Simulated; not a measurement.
# TiO3La, revPBE with spin-orbit coupling: a self-consistent calculation at fixed positions

Program: an electronic-structure code (development build), plane waves with its own PAW datasets. The cell is a known structure type with other elements put in, at an estimated volume. It was generated, and needn't be a real material.

## Input

Lengths are in Å, energies in eV and positions fractional. Keys for the starting density, mixing and convergence are left out.

```yaml
crystal:
  lattice:
    - [3.997208, 0.0, 0.0]
    - [0.0, 3.997208, 0.0]
    - [0.0, 0.0, 3.997208]
  atoms:
    - { symbol: Ti, position: [0.5, 0.5, 0.5], spin: 1, spin_axis: [0.0, 0.0, 1.0] }
    - { symbol: O, position: [0.5, 0.5, 0.0] }
    - { symbol: O, position: [0.0, 0.5, 0.5] }
    - { symbol: O, position: [0.5, 0.0, 0.5] }
    - { symbol: La, position: [0.0, 0.0, 0.0] }
kpoints:
  mp_grid: { grid: [5, 5, 5], shift: [0.5, 0.5, 0.5] }
magnetization:
  noncollinear: true
  spin_orbit: true
scf:
  occupations: { method: gaussian, width: 0.2591 }
hamiltonian:
  pseudopotentials: { kind: paw_fr }
  xc: revpbe
basis:
  ecutwfc: 420
```

## Result

- Free energy: -10479.4878 eV per cell, -2095.8976 eV per atom (its zero depends on the PAW datasets)
- Energy extrapolated to zero smearing: -10479.4669 eV per cell
- Valence electrons: 41
- k-points at the start of the run: 18
- Spin: spinor wavefunctions, with every site's spin moment under 0.01 μB

Electrons near each atom are the smooth valence density's integral over a sphere (radii in Å: Ti 1.40, O 0.95, La 1.40). The spheres may overlap, only waves up to 11 Å⁻¹ are summed, and the values aren't ionic charges.

| Atom | Electrons |
|---|---|
| Ti 1 | 11.87 |
| O 2 | 5.71 |
| O 3 | 5.71 |
| O 4 | 5.71 |
| La 5 | 8.10 |

Long-wave Fourier components of the smooth valence density, as the integral over the cell of the density times exp(-iG·r), in electrons:

| h k l | d, Å | Re | Im |
|---|---|---|---|
| 0 0 1 | 3.997 | -8.02 | 0.00 |
| 0 1 0 | 3.997 | -8.02 | 0.00 |
| 1 0 0 | 3.997 | -8.02 | 0.00 |
| 0 1 1 | 2.826 | 6.20 | 0.00 |
| 0 1 -1 | 2.826 | 6.20 | 0.00 |
| 1 0 1 | 2.826 | 6.20 | 0.00 |
| 1 0 -1 | 2.826 | 6.20 | 0.00 |
| 1 1 0 | 2.826 | 6.20 | 0.00 |
| 1 -1 0 | 2.826 | 6.20 | 0.00 |
| 1 1 1 | 2.308 | 7.50 | 0.00 |
| 1 1 -1 | 2.308 | 7.50 | 0.00 |
| 1 -1 1 | 2.308 | 7.50 | 0.00 |
| 1 -1 -1 | 2.308 | 7.50 | 0.00 |
| 0 0 2 | 1.999 | 15.3 | 0.00 |

This state isn't known to be the ground state.
